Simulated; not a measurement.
# Pt2As4, a composed functional: a self-consistent calculation at fixed positions

Program: an electronic-structure code (development build), plane waves with its own PAW datasets. The cell is a known structure type with other elements put in, at an estimated volume. It was generated, and needn't be a real material.

## Input

Lengths are in Å, energies in eV and positions fractional. Keys for the starting density, mixing and convergence are left out.

```yaml
crystal:
  lattice:
    - [5.425078, 0.0, 0.0]
    - [0.0, 6.180185, 0.0]
    - [0.0, 0.0, 2.966957]
  atoms:
    - { symbol: Pt, position: [0.0, 0.0, 0.0] }
    - { symbol: Pt, position: [0.5, 0.5, 0.5] }
    - { symbol: As, position: [0.17, 0.3666, 0.0] }
    - { symbol: As, position: [0.83, 0.6334, 0.0] }
    - { symbol: As, position: [0.67, 0.1334, 0.5] }
    - { symbol: As, position: [0.33, 0.8666, 0.5] }
kpoints:
  mp_grid: { grid: [2, 2, 4], shift: [0, 0, 0] }
magnetization:
  spin_polarized: false
scf:
  occupations: { method: fermi_dirac }
hamiltonian:
  pseudopotentials: { kind: paw }
  xc: { exchange: pbe, correlation: pbe, exx: { coeff: 0.445 } }
basis:
  ecutwfc: 420
```

## Result

The hybrid ran on the mesh above. Its free energy and density were then corrected to a 4×3×6 mesh, by adding the change that a PBE run showed between the two meshes.

- Free energy: -44477.9323 eV per cell, -7412.9887 eV per atom (its zero depends on the PAW datasets)
- Valence electrons: 96
- k-points at the start of the run: 12
- Spin: not polarised

Electrons near each atom are the smooth valence density's integral over a sphere (radii in Å: Pt 1.40, As 1.40). The spheres may overlap, only waves up to 11 Å⁻¹ are summed, and the values aren't ionic charges.

| Atom | Electrons |
|---|---|
| Pt 1 | 17.48 |
| Pt 2 | 17.48 |
| As 3 | 14.33 |
| As 4 | 14.33 |
| As 5 | 14.33 |
| As 6 | 14.33 |

Long-wave Fourier components of the smooth valence density, as its integral over the cell times exp(-iG·r), in electrons:

| h k l | d, Å | Re | Im |
|---|---|---|---|
| 1 1 0 | 4.077 | 11.9 | 0.00 |
| 1 -1 0 | 4.077 | 11.9 | 0.00 |
| 0 2 0 | 3.090 | 18.1 | 0.00 |
| 2 0 0 | 2.712 | -0.35 | 0.00 |
| 1 2 0 | 2.685 | 32.2 | 0.00 |
| 1 -2 0 | 2.685 | -32.2 | 0.00 |
| 0 1 1 | 2.675 | -5.38 | 0.00 |
| 0 1 -1 | 2.675 | -5.38 | 0.00 |
| 1 0 1 | 2.603 | 36.2 | 0.00 |
| 1 0 -1 | 2.603 | 36.2 | 0.00 |
| 2 1 0 | 2.484 | -21.9 | 0.00 |
| 2 -1 0 | 2.484 | 21.9 | 0.00 |
| 1 1 1 | 2.399 | -22.0 | 0.00 |
| 1 1 -1 | 2.399 | -22.0 | 0.00 |

This state isn't known to be the ground state.
